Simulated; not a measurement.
# La4Pb2Zn10, a composed functional: a self-consistent calculation at fixed positions

Program: an electronic-structure code (development build), plane waves with its own PAW datasets. The cell is strained, with displaced atoms. It was generated, and needn't be a real material.

## Input

Lengths are in Å, energies in eV and positions fractional. Keys for the starting density, mixing and convergence are left out.

```yaml
crystal:
  lattice:
    - [4.642479, 0.006613, 0.048941]
    - [2.309017, -8.561974, 0.084398]
    - [-0.09855, 0.065291, -9.646571]
  atoms:
    - { symbol: La, position: [0.786836, 0.430544, 0.746984] }
    - { symbol: La, position: [0.223488, 0.579626, 0.245108] }
    - { symbol: La, position: [0.067397, 0.999455, 0.994816] }
    - { symbol: La, position: [0.00093, 0.988732, 0.512203] }
    - { symbol: Pb, position: [0.455161, 0.088751, 0.739952] }
    - { symbol: Pb, position: [0.531547, 0.884112, 0.229486] }
    - { symbol: Zn, position: [0.184083, 0.627692, 0.886331] }
    - { symbol: Zn, position: [0.857314, 0.381907, 0.391451] }
    - { symbol: Zn, position: [0.797181, 0.367327, 0.13697] }
    - { symbol: Zn, position: [0.215035, 0.623082, 0.605628] }
    - { symbol: Zn, position: [0.357423, 0.328013, 0.009382] }
    - { symbol: Zn, position: [0.697289, 0.677323, 0.487894] }
    - { symbol: Zn, position: [0.647375, 0.689853, 0.018703] }
    - { symbol: Zn, position: [0.335854, 0.305904, 0.504046] }
    - { symbol: Zn, position: [0.626006, 0.80547, 0.757171] }
    - { symbol: Zn, position: [0.356185, 0.224297, 0.264203] }
kpoints:
  mp_grid: { grid: [4, 2, 2], shift: [0.5, 0.0, 0.5] }
magnetization:
  spin_polarized: false
scf:
  occupations: { method: cold, width: 0.0119 }
  lower_state_search: "off"
hamiltonian:
  pseudopotentials: { kind: paw }
  xc: { exchange: { pbe: 0.22, rpw86: 0.78 }, correlation: pbe }
basis:
  ecutwfc: 420
```

## Result

- Free energy: -82545.6286 eV per cell, -5159.1018 eV per atom (its zero depends on the PAW datasets)
- Energy extrapolated to zero smearing: -82545.6287 eV per cell
- Valence electrons: 192
- k-points at the start of the run: 8
- Spin: not polarised

Electrons near each atom are the smooth valence density's integral over a sphere (radii in Å: La 1.40, Pb 1.40, Zn 1.40). The spheres may overlap, only waves up to 11 Å⁻¹ are summed, and the values aren't ionic charges.

| Atom | Electrons |
|---|---|
| La 1 | 8.15 |
| La 2 | 8.20 |
| La 3 | 8.16 |
| La 4 | 8.13 |
| Pb 5 | 12.26 |
| Pb 6 | 12.20 |
| Zn 7 | 11.22 |
| Zn 8 | 11.37 |
| Zn 9 | 11.30 |
| Zn 10 | 11.26 |
| Zn 11 | 11.19 |
| Zn 12 | 11.23 |
| Zn 13 | 11.27 |
| Zn 14 | 11.28 |
| Zn 15 | 11.29 |
| Zn 16 | 11.24 |

Long-wave Fourier components of the smooth valence density, as its integral over the cell times exp(-iG·r), in electrons:

| h k l | d, Å | Re | Im |
|---|---|---|---|
| 0 0 1 | 9.644 | -1.38 | -2.77 |
| 0 1 0 | 8.565 | -22.5 | 2.55 |
| 0 1 -1 | 6.448 | 20.0 | -2.05 |
| 0 1 1 | 6.361 | -16.4 | 9.66 |
| 0 0 2 | 4.822 | 3.52 | -5.17 |
| 1 0 0 | 4.484 | -23.4 | -4.98 |
| 1 1 0 | 4.477 | -28.3 | -3.66 |
| 0 2 0 | 4.282 | -17.8 | 4.51 |
| 0 1 -2 | 4.227 | -16.4 | 3.41 |
| 0 1 2 | 4.177 | -15.8 | -0.51 |
| 1 1 -1 | 4.098 | 16.8 | -2.70 |
| 1 0 -1 | 4.092 | -9.54 | -0.51 |
| 1 0 1 | 4.040 | -2.84 | -1.75 |
| 1 1 1 | 4.024 | -6.87 | -0.51 |

This state isn't known to be the ground state.
